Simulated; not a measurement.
# Ca2Cu2O3, a composed functional: a self-consistent calculation at fixed positions

Program: an electronic-structure code (development build), plane waves with its own PAW datasets. The cell is a crystal's, with a point defect. It was generated, and needn't be a real material.

## Input

Lengths are in Å, energies in eV and positions fractional. Keys for the starting density, mixing and convergence are left out.

```yaml
crystal:
  lattice:
    - [3.851443, 0.019713, -0.014498]
    - [0.019713, 3.863748, 0.011069]
    - [-0.023893, 0.018241, 6.334873]
  atoms:
    - { symbol: Ca, position: [0.529737, 0.532296, 0.220161] }
    - { symbol: Ca, position: [0.509922, 0.43737, 0.689172] }
    - { symbol: Cu, position: [0.985628, 0.016236, 0.029075] }
    - { symbol: Cu, position: [0.984794, 0.009564, 0.48166] }
    - { symbol: O, position: [0.028445, 0.456931, 0.993967] }
    - { symbol: O, position: [0.523301, 0.973272, 0.019395] }
    - { symbol: O, position: [0.488236, 0.917976, 0.538489] }
kpoints:
  mp_grid: { grid: [5, 5, 3], shift: [0.0, 0.0, 0.0] }
magnetization:
  spin_polarized: false
scf:
  occupations: { method: fermi_dirac }
  lower_state_search: "off"
hamiltonian:
  pseudopotentials: { kind: paw }
  xc: { exchange: pbe, correlation: pbe }
basis:
  ecutwfc: 420
```

## Result

- Free energy: -18588.1673 eV per cell, -2655.4525 eV per atom (its zero depends on the PAW datasets)
- Energy extrapolated to zero smearing: -18588.1104 eV per cell
- Valence electrons: 76
- k-points at the start of the run: 38
- Spin: not polarised

Electrons near each atom are the smooth valence density's integral over a sphere (radii in Å: Ca 1.40, Cu 1.40, O 0.95). The spheres may overlap, only waves up to 11 Å⁻¹ are summed, and the values aren't ionic charges.

| Atom | Electrons |
|---|---|
| Ca 1 | 8.74 |
| Ca 2 | 8.73 |
| Cu 3 | 19.61 |
| Cu 4 | 18.61 |
| O 5 | 5.70 |
| O 6 | 5.72 |
| O 7 | 5.70 |

Long-wave Fourier components of the smooth valence density, as its integral over the cell times exp(-iG·r), in electrons:

| h k l | d, Å | Re | Im |
|---|---|---|---|
| 0 0 1 | 6.335 | 4.09 | -4.85 |
| 0 1 0 | 3.864 | 23.4 | -1.83 |
| 1 0 0 | 3.851 | 13.2 | 4.12 |
| 0 1 1 | 3.307 | -0.64 | -5.80 |
| 1 0 -1 | 3.302 | 4.06 | 4.79 |
| 0 1 -1 | 3.290 | -5.77 | 1.36 |
| 1 0 1 | 3.280 | 6.82 | -4.49 |
| 0 0 2 | 3.167 | 31.8 | -11.1 |
| 1 1 0 | 2.742 | 25.5 | -2.85 |
| 1 -1 0 | 2.714 | 25.4 | 7.60 |
| 1 1 -1 | 2.517 | -2.98 | 4.77 |
| 1 1 1 | 2.515 | -8.39 | -4.38 |
| 1 -1 -1 | 2.503 | -7.16 | 7.61 |
| 1 -1 1 | 2.486 | -2.29 | -2.65 |

This state isn't known to be the ground state.
